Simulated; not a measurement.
# Gd2NiO5Ba, r2SCAN: a self-consistent calculation at fixed positions

Program: an electronic-structure code (development build), plane waves with its own PAW datasets. The cell is strained, with displaced atoms. It was generated, and needn't be a real material.

## Input

Lengths are in Å, energies in eV and positions fractional. Keys for the starting density, mixing and convergence are left out.

```yaml
crystal:
  lattice:
    - [0.015971, 5.772436, -0.041903]
    - [3.777457, 0.010359, -0.001235]
    - [1.898588, 2.932657, -5.858008]
  atoms:
    - { symbol: Gd, position: [0.210666, 0.194982, 0.580281] }
    - { symbol: Gd, position: [0.803838, 0.816466, 0.399474] }
    - { symbol: Ni, position: [0.013987, 0.496439, 0.993899] }
    - { symbol: O, position: [0.375647, 0.631468, 0.707035] }
    - { symbol: O, position: [0.895914, 0.664335, 0.723079] }
    - { symbol: O, position: [0.604062, 0.377638, 0.285413] }
    - { symbol: O, position: [0.07774, 0.351278, 0.300059] }
    - { symbol: O, position: [0.98619, 0.994239, 0.996159] }
    - { symbol: Ba, position: [0.49415, 0.019951, 0.015417] }
kpoints:
  mp_grid: { grid: [4, 5, 3], shift: [0.0, 0.5, 0.5] }
magnetization:
  spin_polarized: false
scf:
  occupations: { method: fermi_dirac, width: 0.0133 }
  lower_state_search: standard
hamiltonian:
  pseudopotentials: { kind: paw }
  xc: r2scan
basis:
  ecutwfc: 500
```

## Result

- Free energy: -33340.2351 eV per cell, -3704.4706 eV per atom (its zero depends on the PAW datasets)
- Energy extrapolated to zero smearing: -33340.2302 eV per cell
- Valence electrons: 94
- k-points at the start of the run: 31
- Spin: not polarised

Electrons near each atom are the smooth valence density's integral over a sphere (radii in Å: Gd 1.40, Ni 1.38, O 0.95, Ba 1.40). The spheres may overlap, only waves up to 11 Å⁻¹ are summed, and the values aren't ionic charges.

| Atom | Electrons |
|---|---|
| Gd 1 | 15.94 |
| Gd 2 | 15.89 |
| Ni 3 | 17.96 |
| O 4 | 5.67 |
| O 5 | 5.65 |
| O 6 | 5.68 |
| O 7 | 5.71 |
| O 8 | 5.77 |
| Ba 9 | 7.36 |

Long-wave Fourier components of the smooth valence density, as its integral over the cell times exp(-iG·r), in electrons:

| h k l | d, Å | Re | Im |
|---|---|---|---|
| 0 0 1 | 5.836 | -1.62 | -1.38 |
| 1 0 1 | 5.204 | 23.9 | 1.10 |
| 1 0 0 | 5.145 | 24.3 | -1.28 |
| 0 1 1 | 3.595 | -12.6 | -0.60 |
| 0 1 0 | 3.593 | -8.67 | -0.58 |
| 1 0 2 | 3.248 | -3.29 | 0.37 |
| 1 0 -1 | 3.205 | -3.36 | 0.16 |
| 1 1 1 | 3.169 | 5.96 | 1.34 |
| 1 -1 0 | 3.153 | 9.65 | 0.99 |
| 0 0 2 | 2.918 | 13.8 | 2.48 |
| 2 0 1 | 2.886 | 23.4 | -3.76 |
| 1 1 2 | 2.795 | -28.7 | -1.01 |
| 1 -1 1 | 2.782 | -27.3 | -0.26 |
| 1 1 0 | 2.775 | -26.3 | 2.93 |

This state isn't known to be the ground state.
